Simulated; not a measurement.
# Hf2Si2S2, PBE: a self-consistent calculation at fixed positions

Program: an electronic-structure code (development build), plane waves with its own PAW datasets. The cell is a known structure type with other elements put in, then strained and with its atoms displaced. It was generated, and needn't be a real material.

## Input

Lengths are in Å, energies in eV and positions fractional. Keys for the starting density, mixing and convergence are left out.

```yaml
crystal:
  lattice:
    - [3.40376, -0.004281, 0.008638]
    - [-0.004281, 3.389309, -0.009141]
    - [0.022902, -0.024236, 8.984406]
  atoms:
    - { symbol: Hf, position: [0.011985, 0.50289, 0.205977] }
    - { symbol: Hf, position: [0.519512, 0.005618, 0.766317] }
    - { symbol: Si, position: [0.99255, 0.961601, 0.016534] }
    - { symbol: Si, position: [0.53493, 0.474024, 0.00626] }
    - { symbol: S, position: [0.983685, 0.502573, 0.661644] }
    - { symbol: S, position: [0.507821, 0.976051, 0.364921] }
kpoints:
  mp_grid: { grid: [5, 5, 2], shift: [0.5, 0.5, 0.0] }
magnetization:
  spin_polarized: false
scf:
  occupations: { method: fermi_dirac }
  lower_state_search: "off"
hamiltonian:
  pseudopotentials: { kind: paw }
  xc: pbe
basis:
  ecutwfc: 420
```

## Result

- Free energy: -34522.8124 eV per cell, -5753.8021 eV per atom (its zero depends on the PAW datasets)
- Energy extrapolated to zero smearing: -34522.7956 eV per cell
- Valence electrons: 72
- k-points at the start of the run: 26
- Spin: not polarised

Electrons near each atom are the smooth valence density's integral over a sphere (radii in Å: Hf 1.40, Si 1.40, S 1.32). The spheres may overlap, only waves up to 11 Å⁻¹ are summed, and the values aren't ionic charges.

| Atom | Electrons |
|---|---|
| Hf 1 | 24.41 |
| Hf 2 | 24.13 |
| Si 3 | 4.24 |
| Si 4 | 4.17 |
| S 5 | 5.51 |
| S 6 | 5.26 |

Long-wave Fourier components of the smooth valence density, as the integral over the cell of the density times exp(-iG·r), in electrons:

| h k l | d, Å | Re | Im |
|---|---|---|---|
| 0 0 1 | 8.984 | 9.71 | 0.79 |
| 0 0 2 | 4.492 | -36.7 | -7.07 |
| 1 0 0 | 3.404 | 0.21 | 1.83 |
| 0 1 0 | 3.389 | -0.16 | 0.35 |
| 1 0 1 | 3.188 | -0.13 | -30.6 |
| 1 0 -1 | 3.178 | 7.17 | 30.5 |
| 0 1 -1 | 3.177 | -4.78 | -30.7 |
| 0 1 1 | 3.166 | -2.21 | 30.3 |
| 0 0 3 | 2.995 | -11.5 | -6.67 |
| 1 0 2 | 2.720 | 0.43 | -17.0 |
| 0 1 -2 | 2.713 | -1.46 | -15.6 |
| 1 0 -2 | 2.706 | 2.24 | 15.3 |
| 0 1 2 | 2.699 | -1.39 | 16.2 |
| 1 -1 0 | 2.405 | -31.4 | 1.93 |

This state isn't known to be the ground state.
